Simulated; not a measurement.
# Ge2Ba2Pt2, PBE with spin-orbit coupling: a self-consistent calculation at fixed positions

Program: an electronic-structure code (development build), plane waves with its own PAW datasets. The cell is a known structure type with other elements put in, then strained and with its atoms displaced. It was generated, and needn't be a real material.

## Input

Lengths are in Å, energies in eV and positions fractional. Keys for the starting density, mixing and convergence are left out.

```yaml
crystal:
  lattice:
    - [4.622859, -0.00261, 0.04267]
    - [-2.31369, 3.921968, -0.051888]
    - [0.092434, -0.076424, 9.798021]
  atoms:
    - { symbol: Ge, position: [0.302334, 0.603274, 0.252641] }
    - { symbol: Ge, position: [0.664918, 0.346154, 0.742092] }
    - { symbol: Ba, position: [0.990725, 0.977474, 0.013824] }
    - { symbol: Ba, position: [0.9841, 0.971925, 0.512709] }
    - { symbol: Pt, position: [0.351938, 0.703783, 0.734943] }
    - { symbol: Pt, position: [0.634796, 0.343828, 0.255302] }
kpoints:
  mp_grid: { grid: [5, 5, 2], shift: [0.0, 0.0, 0.5] }
magnetization:
  noncollinear: true
  spin_orbit: true
scf:
  occupations: { method: gaussian, width: 0.1125 }
hamiltonian:
  pseudopotentials: { kind: paw_fr }
  xc: pbe
basis:
  ecutwfc: 420
```

## Result

- Free energy: -45617.9269 eV per cell, -7602.9878 eV per atom (its zero depends on the PAW datasets)
- Energy extrapolated to zero smearing: -45617.9149 eV per cell
- Valence electrons: 84
- k-points at the start of the run: 25
- Spin: spinor wavefunctions, with every site's spin moment under 0.01 μB

Electrons near each atom are the smooth valence density's integral over a sphere (radii in Å: Ge 1.40, Ba 1.40, Pt 1.40). The spheres may overlap, only waves up to 11 Å⁻¹ are summed, and the values aren't ionic charges.

| Atom | Electrons |
|---|---|
| Ge 1 | 12.90 |
| Ge 2 | 12.82 |
| Ba 3 | 7.33 |
| Ba 4 | 7.35 |
| Pt 5 | 16.89 |
| Pt 6 | 16.90 |

Long-wave Fourier components of the smooth valence density, as its integral over the cell times exp(-iG·r), in electrons:

| h k l | d, Å | Re | Im |
|---|---|---|---|
| 0 0 1 | 9.796 | -3.11 | -0.14 |
| 0 0 2 | 4.898 | -40.8 | -4.73 |
| 1 -1 0 | 3.983 | -9.18 | -2.62 |
| 1 0 0 | 3.980 | -15.8 | -0.84 |
| 0 1 0 | 3.920 | -16.2 | 0.93 |
| 1 -1 1 | 3.721 | -1.68 | -5.84 |
| 1 0 1 | 3.698 | 1.75 | -0.99 |
| 1 0 -1 | 3.677 | 0.93 | 1.33 |
| 1 -1 -1 | 3.659 | 3.76 | 5.22 |
| 0 1 -1 | 3.659 | 8.53 | -6.54 |
| 0 1 1 | 3.620 | -6.40 | 5.22 |
| 0 0 3 | 3.265 | 6.36 | 0.43 |
| 1 -1 2 | 3.127 | 25.0 | 1.20 |
| 1 0 2 | 3.101 | 28.2 | 1.87 |

This state isn't known to be the ground state.
